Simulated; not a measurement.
# Al2ZrSn2, HSE06: a self-consistent calculation at fixed positions

Program: an electronic-structure code (development build), plane waves with its own PAW datasets. The cell is a known structure type with other elements put in, at an estimated volume. It was generated, and needn't be a real material.

## Input

Lengths are in Å, energies in eV and positions fractional. Keys for the starting density, mixing and convergence are left out.

```yaml
crystal:
  lattice:
    - [4.310974, 0.0, 0.0]
    - [-2.155487, 3.733417, 0.0]
    - [0.0, 0.0, 6.85507]
  atoms:
    - { symbol: Al, position: [0.3333, 0.6667, 0.6415] }
    - { symbol: Al, position: [0.6667, 0.3333, 0.3585] }
    - { symbol: Zr, position: [0.0, 0.0, 0.0] }
    - { symbol: Sn, position: [0.3333, 0.6667, 0.25137] }
    - { symbol: Sn, position: [0.6667, 0.3333, 0.74863] }
kpoints:
  mp_grid: { grid: [3, 3, 2], shift: [0, 0, 0] }
magnetization:
  spin_polarized: false
scf:
  occupations: { method: methfessel_paxton, width: 0.2809 }
hamiltonian:
  pseudopotentials: { kind: paw }
  xc: hse06
basis:
  ecutwfc: 420
```

## Result

The hybrid ran on the mesh above. Its free energy and density were then corrected to a 5×5×3 mesh, by adding the change that a PBE run showed between the two meshes.

- Free energy: -17317.8711 eV per cell, -3463.5742 eV per atom (its zero depends on the PAW datasets)
- Valence electrons: 46
- k-points at the start of the run: 8
- Spin: not polarised

Electrons near each atom are the smooth valence density's integral over a sphere (radii in Å: Al 1.40, Zr 1.40, Sn 1.40). The spheres may overlap, only waves up to 11 Å⁻¹ are summed, and the values aren't ionic charges.

| Atom | Electrons |
|---|---|
| Al 1 | 2.18 |
| Al 2 | 2.18 |
| Zr 3 | 9.86 |
| Sn 4 | 12.62 |
| Sn 5 | 12.62 |

Long-wave Fourier components of the smooth valence density, as its integral over the cell times exp(-iG·r), in electrons:

| h k l | d, Å | Re | Im |
|---|---|---|---|
| 0 0 1 | 6.855 | 7.21 | 0.00 |
| 0 1 0 | 3.733 | -3.34 | 0.00 |
| 1 0 0 | 3.733 | -3.34 | 0.00 |
| 1 -1 0 | 3.733 | -3.36 | 0.00 |
| 0 0 2 | 3.428 | -11.9 | 0.00 |
| 0 1 1 | 3.279 | 21.3 | 0.00 |
| 0 1 -1 | 3.279 | -7.42 | 0.00 |
| 1 0 1 | 3.279 | -7.42 | 0.00 |
| 1 0 -1 | 3.279 | 21.3 | 0.00 |
| 1 -1 1 | 3.279 | 21.3 | 0.00 |
| 1 -1 -1 | 3.279 | -7.42 | 0.00 |
| 0 1 2 | 2.525 | 11.4 | 0.00 |
| 0 1 -2 | 2.525 | 11.6 | 0.00 |
| 1 0 2 | 2.525 | 11.6 | 0.00 |

This state isn't known to be the ground state.
